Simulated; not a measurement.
# Fe4C4O12, PBE +U: a self-consistent calculation at fixed positions

Program: an electronic-structure code (development build), plane waves with its own PAW datasets. The cell matches entry 2104757 of the Crystallography Open Database, at 1.034 times its volume per atom.

## Input

Lengths are in Å, energies in eV and positions fractional. Keys for the starting density, mixing and convergence are left out.

```yaml
crystal:
  lattice:
    - [0.0, 2.73635614, 10.3714265]
    - [-2.36976718, -1.36818818, 10.3714265]
    - [2.36976718, -1.36818818, 10.3714265]
  atoms:
    - { symbol: Fe, position: [0.0, 0.0, 0.0], spin: 4.0 }
    - { symbol: Fe, position: [0.5, 0.5, 0.5], spin: 4.0 }
    - { symbol: Fe, position: [0.25, 0.25, 0.25], spin: -4.0 }
    - { symbol: Fe, position: [0.75, 0.75, 0.75], spin: -4.0 }
    - { symbol: C, position: [0.125, 0.125, 0.125], spin: 0.0 }
    - { symbol: C, position: [0.625, 0.625, 0.625], spin: 0.0 }
    - { symbol: C, position: [0.375, 0.375, 0.375], spin: 0.0 }
    - { symbol: C, position: [0.875, 0.875, 0.875], spin: 0.0 }
    - { symbol: O, position: [0.125, 0.85073, 0.39927], spin: 0.0 }
    - { symbol: O, position: [0.625, 0.35073, 0.89927], spin: 0.0 }
    - { symbol: O, position: [0.39927, 0.125, 0.85073], spin: 0.0 }
    - { symbol: O, position: [0.89927, 0.625, 0.35073], spin: 0.0 }
    - { symbol: O, position: [0.35073, 0.89927, 0.625], spin: 0.0 }
    - { symbol: O, position: [0.85073, 0.39927, 0.125], spin: 0.0 }
    - { symbol: O, position: [0.375, 0.64927, 0.10073], spin: 0.0 }
    - { symbol: O, position: [0.875, 0.14927, 0.60073], spin: 0.0 }
    - { symbol: O, position: [0.10073, 0.375, 0.64927], spin: 0.0 }
    - { symbol: O, position: [0.60073, 0.875, 0.14927], spin: 0.0 }
    - { symbol: O, position: [0.14927, 0.60073, 0.875], spin: 0.0 }
    - { symbol: O, position: [0.64927, 0.10073, 0.375], spin: 0.0 }
kpoints:
  mp_grid: { grid: [5, 5, 5], shift: [0.0, 0.0, 0.0] }
magnetization:
  spin_polarized: true
scf:
  occupations: { method: methfessel_paxton, width: 0.0147 }
hamiltonian:
  pseudopotentials: { kind: paw }
  xc: pbe
  hubbard:
    projectors: all-electron-ortho-atomic
    sites: [{ species: Fe, l: d, u_eff: 4.47 }]
basis:
  ecutwfc: 420
```

## Result

- Free energy: -25726.0756 eV per cell, -1286.3038 eV per atom (its zero depends on the PAW datasets)
- Energy extrapolated to zero smearing: -25726.0756 eV per cell
- Valence electrons: 152
- k-points at the start of the run: 63 (the crystal's symmetry wasn't imposed)
- Spin: collinear
- Total spin moment of the cell: about 0.0 μB

Electrons near each atom are the smooth valence density's integral over a sphere (radii in Å: Fe 1.40, C 1.06, O 0.95). The spheres may overlap, only waves up to 11 Å⁻¹ are summed, and the values aren't ionic charges. The spin moments are the program's own, from other spheres that don't overlap.

| Atom | Electrons | Spin moment, μB |
|---|---|---|
| Fe 1 | 15.15 | 3.50 |
| Fe 2 | 15.15 | 3.50 |
| Fe 3 | 15.15 | -3.50 |
| Fe 4 | 15.15 | -3.50 |
| C 5 | 5.80 | 0.00 |
| C 6 | 5.80 | 0.00 |
| C 7 | 5.80 | 0.00 |
| C 8 | 5.80 | 0.00 |
| O 9 | 5.96 | 0.00 |
| O 10 | 5.95 | 0.00 |
| O 11 | 5.96 | 0.00 |
| O 12 | 5.96 | 0.00 |
| O 13 | 5.96 | 0.00 |
| O 14 | 5.96 | 0.00 |
| O 15 | 5.95 | 0.00 |
| O 16 | 5.96 | 0.00 |
| O 17 | 5.96 | 0.00 |
| O 18 | 5.96 | 0.00 |
| O 19 | 5.96 | 0.00 |
| O 20 | 5.96 | 0.00 |

Long-wave Fourier components of the smooth valence density, as its integral over the cell times exp(-iG·r), in electrons:

| h k l | d, Å | Re | Im |
|---|---|---|---|
| 0 1 0 | 4.069 | 0.03 | 0.00 |
| 1 1 0 | 3.969 | 0.03 | 0.00 |
| 0 1 1 | 3.969 | -0.03 | 0.00 |
| 1 1 2 | 3.630 | 26.1 | 0.00 |
| 1 2 1 | 3.630 | 26.0 | 0.00 |
| 2 1 1 | 3.630 | 26.0 | 0.00 |
| 2 1 2 | 3.426 | -0.04 | 0.00 |
| 2 2 1 | 3.426 | -0.04 | 0.00 |
| 1 2 2 | 3.426 | 0.08 | 0.00 |
| 2 3 2 | 3.015 | 0.11 | 0.00 |
| 3 2 2 | 3.015 | -0.12 | 0.00 |
| 3 2 3 | 2.823 | 62.9 | 0.00 |
| 3 3 2 | 2.823 | 62.9 | 0.00 |
| 2 3 3 | 2.823 | 63.1 | 0.00 |

This state isn't known to be the ground state.
